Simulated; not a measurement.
# FeKN2O8, PBE: a self-consistent calculation at fixed positions

Program: an electronic-structure code (development build), plane waves with its own PAW datasets. The cell is a known structure type with other elements put in, then strained and with its atoms displaced. It was generated, and needn't be a real material.

## Input

Lengths are in Å, energies in eV and positions fractional. Keys for the starting density, mixing and convergence are left out.

```yaml
crystal:
  lattice:
    - [3.778718, 2.426738, -0.07044]
    - [3.785432, -2.437339, 0.036328]
    - [0.651673, 0.161014, -7.473609]
  atoms:
    - { symbol: Fe, position: [0.998583, 0.001814, 0.991959] }
    - { symbol: K, position: [0.027872, 0.986508, 0.496545] }
    - { symbol: "N", position: [0.3731, 0.375182, 0.786775] }
    - { symbol: "N", position: [0.643493, 0.617323, 0.191448] }
    - { symbol: O, position: [0.232571, 0.21987, 0.922241] }
    - { symbol: O, position: [0.778766, 0.747466, 0.056574] }
    - { symbol: O, position: [0.305818, 0.314284, 0.63146] }
    - { symbol: O, position: [0.687371, 0.68515, 0.379425] }
    - { symbol: O, position: [0.745975, 0.219842, 0.817521] }
    - { symbol: O, position: [0.791696, 0.293914, 0.18338] }
    - { symbol: O, position: [0.289649, 0.770812, 0.171606] }
    - { symbol: O, position: [0.268366, 0.694546, 0.823507] }
kpoints:
  mp_grid: { grid: [5, 5, 3], shift: [0.5, 0.5, 0.5] }
magnetization:
  spin_polarized: false
scf:
  occupations: { method: fermi_dirac }
  lower_state_search: "off"
hamiltonian:
  pseudopotentials: { kind: paw }
  xc: pbe
basis:
  ecutwfc: 420
```

## Result

- Free energy: -11308.1838 eV per cell, -942.3487 eV per atom (its zero depends on the PAW datasets)
- Energy extrapolated to zero smearing: -11308.0584 eV per cell
- Valence electrons: 83
- k-points at the start of the run: 38
- Spin: not polarised

Electrons near each atom are the smooth valence density's integral over a sphere (radii in Å: Fe 1.40, K 1.40, N 1.02, O 0.95). The spheres may overlap, only waves up to 11 Å⁻¹ are summed, and the values aren't ionic charges.

| Atom | Electrons |
|---|---|
| Fe 1 | 17.60 |
| K 2 | 7.89 |
| N 3 | 5.97 |
| N 4 | 5.89 |
| O 5 | 5.78 |
| O 6 | 5.85 |
| O 7 | 5.85 |
| O 8 | 5.55 |
| O 9 | 5.64 |
| O 10 | 5.88 |
| O 11 | 5.68 |
| O 12 | 5.87 |

Long-wave Fourier components of the smooth valence density, as its integral over the cell times exp(-iG·r), in electrons:

| h k l | d, Å | Re | Im |
|---|---|---|---|
| 0 0 1 | 7.465 | 21.7 | 1.76 |
| 0 1 0 | 4.097 | 9.40 | 0.31 |
| 1 0 0 | 4.072 | 11.5 | -0.89 |
| 1 1 0 | 3.766 | 20.0 | -3.54 |
| 0 0 2 | 3.733 | 6.98 | 1.56 |
| 1 0 1 | 3.711 | 23.9 | 0.56 |
| 0 1 1 | 3.611 | 22.6 | 1.06 |
| 0 1 -1 | 3.572 | -6.92 | -0.68 |
| 1 1 1 | 3.494 | -5.31 | -0.42 |
| 1 0 -1 | 3.452 | -6.11 | 1.57 |
| 1 1 -1 | 3.245 | 24.9 | -1.69 |
| 1 0 2 | 2.877 | 20.0 | 0.91 |
| 1 1 2 | 2.781 | 0.72 | 1.02 |
| 0 1 2 | 2.777 | 20.4 | 5.00 |

This state isn't known to be the ground state.
